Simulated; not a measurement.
# VRh2SnH, r2SCAN: a self-consistent calculation at fixed positions

Program: an electronic-structure code (development build), plane waves with its own PAW datasets. The cell is a crystal's, with a point defect. It was generated, and needn't be a real material.

## Input

Lengths are in Å, energies in eV and positions fractional. Keys for the starting density, mixing and convergence are left out.

```yaml
crystal:
  lattice:
    - [0.003732, 3.28708, 3.279461]
    - [3.289021, 0.003498, 3.279696]
    - [3.292999, 3.291292, -0.00048]
  atoms:
    - { symbol: V, position: [0.462708, 0.550849, 0.508819], spin: 2.0 }
    - { symbol: Rh, position: [0.262649, 0.289624, 0.218235], spin: 1.0 }
    - { symbol: Rh, position: [0.791933, 0.739237, 0.74007], spin: 1.0 }
    - { symbol: Sn, position: [0.031531, 0.065755, 0.935939] }
    - { symbol: H, position: [0.667196, 0.848063, 0.371365] }
kpoints:
  mp_grid: { grid: [5, 5, 5], shift: [0.0, 0.0, 0.0] }
magnetization:
  spin_polarized: true
scf:
  occupations: { method: fermi_dirac }
hamiltonian:
  pseudopotentials: { kind: paw }
  xc: r2scan
basis:
  ecutwfc: 500
```

## Result

- Free energy: -21802.4630 eV per cell, -4360.4926 eV per atom (its zero depends on the PAW datasets)
- Energy extrapolated to zero smearing: -21802.3959 eV per cell
- Valence electrons: 62
- k-points at the start of the run: 63
- Spin: collinear
- Total spin moment of the cell: about 2.9 μB

Electrons near each atom are the smooth valence density's integral over a sphere (radii in Å: V 1.40, Rh 1.40, Sn 1.40, H 0.66). The spheres may overlap, only waves up to 11 Å⁻¹ are summed, and the values aren't ionic charges. The spin moments are the program's own, from other spheres that don't overlap.

| Atom | Electrons | Spin moment, μB |
|---|---|---|
| V 1 | 12.07 | 1.43 |
| Rh 2 | 16.23 | 0.29 |
| Rh 3 | 16.33 | 0.20 |
| Sn 4 | 12.36 | 0.00 |
| H 5 | 0.71 | 0.02 |

Long-wave Fourier components of the smooth valence density, as the integral over the cell of the density times exp(-iG·r), in electrons:

| h k l | d, Å | Re | Im |
|---|---|---|---|
| 0 0 1 | 3.797 | 0.51 | 4.03 |
| 1 1 1 | 3.796 | 0.44 | -0.15 |
| 0 1 0 | 3.791 | -3.85 | 0.12 |
| 1 0 0 | 3.791 | 2.07 | -3.92 |
| 0 1 1 | 3.289 | -5.85 | -5.03 |
| 1 0 1 | 3.287 | -4.84 | 4.15 |
| 1 1 0 | 3.280 | -6.90 | 0.19 |
| 1 1 2 | 2.328 | 29.2 | -0.60 |
| 1 0 -1 | 2.323 | 27.1 | -7.06 |
| 1 -1 0 | 2.322 | 27.9 | 4.04 |
| 1 2 1 | 2.322 | 26.8 | -9.66 |
| 0 1 -1 | 2.322 | 25.9 | -9.94 |
| 2 1 1 | 2.322 | 27.5 | -6.58 |
| 0 1 2 | 1.984 | -0.41 | 4.68 |

This state isn't known to be the ground state.
